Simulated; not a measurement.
# F6ZnPd, a composed functional: a self-consistent calculation at fixed positions

Program: an electronic-structure code (development build), plane waves with its own PAW datasets. The cell is a known structure type with other elements put in, then strained and with its atoms displaced. It was generated, and needn't be a real material.

## Input

Lengths are in Å, energies in eV and positions fractional. Keys for the starting density, mixing and convergence are left out.

```yaml
crystal:
  lattice:
    - [5.035995, 0.040158, 0.08163]
    - [-2.48322, 4.394863, -0.098448]
    - [-2.429327, 1.388731, 4.735715]
  atoms:
    - { symbol: F, position: [0.224442, 0.079417, 0.712863] }
    - { symbol: F, position: [0.907485, 0.417649, 0.749467] }
    - { symbol: F, position: [0.601213, 0.766108, 0.77842] }
    - { symbol: F, position: [0.712733, 0.863693, 0.244566] }
    - { symbol: F, position: [0.018522, 0.57612, 0.237278] }
    - { symbol: F, position: [0.444953, 0.225268, 0.272836] }
    - { symbol: Zn, position: [0.535111, 0.492804, 0.523083] }
    - { symbol: Pd, position: [0.004743, 0.010188, 0.985373] }
kpoints:
  mp_grid: { grid: [3, 3, 2], shift: [0, 0, 0] }
magnetization:
  spin_polarized: false
scf:
  occupations: { method: gaussian, width: 0.2687 }
hamiltonian:
  pseudopotentials: { kind: paw }
  xc:
    exchange: pbe
    correlation: pbe
    exx: { coeff: 0.392, omega: 0.164 }
basis:
  ecutwfc: 420
```

## Result

The hybrid ran on the mesh above. Its free energy and density were then corrected to a 4×4×4 mesh, by adding the change that a PBE run showed between the two meshes.

- Free energy: -15138.4318 eV per cell, -1892.3040 eV per atom (its zero depends on the PAW datasets)
- Valence electrons: 72
- k-points at the start of the run: 10
- Spin: not polarised

Electrons near each atom are the smooth valence density's integral over a sphere (radii in Å: F 0.96, Zn 1.40, Pd 1.40). The spheres may overlap, only waves up to 11 Å⁻¹ are summed, and the values aren't ionic charges.

| Atom | Electrons |
|---|---|
| F 1 | 6.68 |
| F 2 | 6.73 |
| F 3 | 6.70 |
| F 4 | 6.69 |
| F 5 | 6.62 |
| F 6 | 6.67 |
| Zn 7 | 11.36 |
| Pd 8 | 16.98 |

Long-wave Fourier components of the smooth valence density, as its integral over the cell times exp(-iG·r), in electrons:

| h k l | d, Å | Re | Im |
|---|---|---|---|
| 0 0 1 | 4.793 | 4.01 | 2.49 |
| 0 1 0 | 4.251 | 4.36 | 0.24 |
| 1 0 0 | 4.229 | 4.43 | 5.93 |
| 1 -1 -1 | 4.110 | 6.58 | 1.76 |
| 1 -1 0 | 3.786 | 21.5 | -5.17 |
| 1 0 -1 | 3.730 | 19.9 | -2.16 |
| 0 1 1 | 3.717 | 21.7 | 3.37 |
| 0 1 -1 | 2.824 | 16.0 | 1.66 |
| 1 0 1 | 2.806 | 20.1 | 1.93 |
| 1 -1 -2 | 2.714 | 20.8 | 0.56 |
| 1 1 0 | 2.559 | -0.72 | -5.60 |
| 1 -2 -1 | 2.522 | 6.39 | -1.08 |
| 2 -1 -1 | 2.517 | 3.54 | -3.71 |
| 1 -1 1 | 2.444 | -0.74 | 7.66 |

This state isn't known to be the ground state.
